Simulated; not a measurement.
# Au3Ga3Cd3, PBE: a self-consistent calculation at fixed positions

Program: an electronic-structure code (development build), plane waves with its own PAW datasets. The cell is a known structure type with other elements put in, then strained and with its atoms displaced. It was generated, and needn't be a real material.

## Input

Lengths are in Å, energies in eV and positions fractional. Keys for the starting density, mixing and convergence are left out.

```yaml
crystal:
  lattice:
    - [7.86163, 0.010939, -0.070763]
    - [-3.921341, 6.866592, 0.018825]
    - [-0.032401, -0.008754, 3.602044]
  atoms:
    - { symbol: Au, position: [0.996229, 0.996311, 0.993024] }
    - { symbol: Au, position: [0.328275, 0.663252, 0.504571] }
    - { symbol: Au, position: [0.663806, 0.335695, 0.503525] }
    - { symbol: Ga, position: [0.28981, 0.005946, 0.494563] }
    - { symbol: Ga, position: [0.724502, 0.726463, 0.507916] }
    - { symbol: Ga, position: [0.997998, 0.284314, 0.496297] }
    - { symbol: Cd, position: [0.614946, 0.000898, 0.994175] }
    - { symbol: Cd, position: [0.389525, 0.384428, 0.006222] }
    - { symbol: Cd, position: [0.996496, 0.621698, 0.996031] }
kpoints:
  mp_grid: { grid: [3, 3, 5], shift: [0.0, 0.5, 0.5] }
magnetization:
  spin_polarized: false
scf:
  occupations: { method: fermi_dirac }
  lower_state_search: "off"
hamiltonian:
  pseudopotentials: { kind: paw }
  xc: pbe
basis:
  ecutwfc: 420
```

## Result

- Free energy: -75561.5658 eV per cell, -8395.7295 eV per atom (its zero depends on the PAW datasets)
- Energy extrapolated to zero smearing: -75561.5129 eV per cell
- Valence electrons: 156
- k-points at the start of the run: 23
- Spin: not polarised

Electrons near each atom are the smooth valence density's integral over a sphere (radii in Å: Au 1.40, Ga 1.40, Cd 1.40). The spheres may overlap, only waves up to 11 Å⁻¹ are summed, and the values aren't ionic charges.

| Atom | Electrons |
|---|---|
| Au 1 | 17.77 |
| Au 2 | 17.72 |
| Au 3 | 17.74 |
| Ga 4 | 11.77 |
| Ga 5 | 11.78 |
| Ga 6 | 11.75 |
| Cd 7 | 18.66 |
| Cd 8 | 18.65 |
| Cd 9 | 18.65 |

Long-wave Fourier components of the smooth valence density, as its integral over the cell times exp(-iG·r), in electrons:

| h k l | d, Å | Re | Im |
|---|---|---|---|
| 0 1 0 | 6.872 | -1.53 | 0.46 |
| 1 0 0 | 6.831 | -2.24 | 1.14 |
| 1 -1 0 | 6.816 | -1.40 | -1.77 |
| 1 1 0 | 3.963 | 7.10 | 14.9 |
| 1 -2 0 | 3.954 | 7.35 | 12.1 |
| 2 -1 0 | 3.930 | 8.16 | -10.0 |
| 0 0 1 | 3.602 | 1.75 | 1.54 |
| 0 2 0 | 3.436 | 9.30 | 0.77 |
| 2 0 0 | 3.416 | 10.7 | 2.30 |
| 2 -2 0 | 3.408 | 8.12 | -1.39 |
| 1 0 -1 | 3.210 | 13.2 | 0.52 |
| 1 -1 -1 | 3.202 | 13.0 | -0.62 |
| 0 1 -1 | 3.196 | 13.9 | 0.35 |
| 0 1 1 | 3.184 | 11.1 | 1.44 |

This state isn't known to be the ground state.
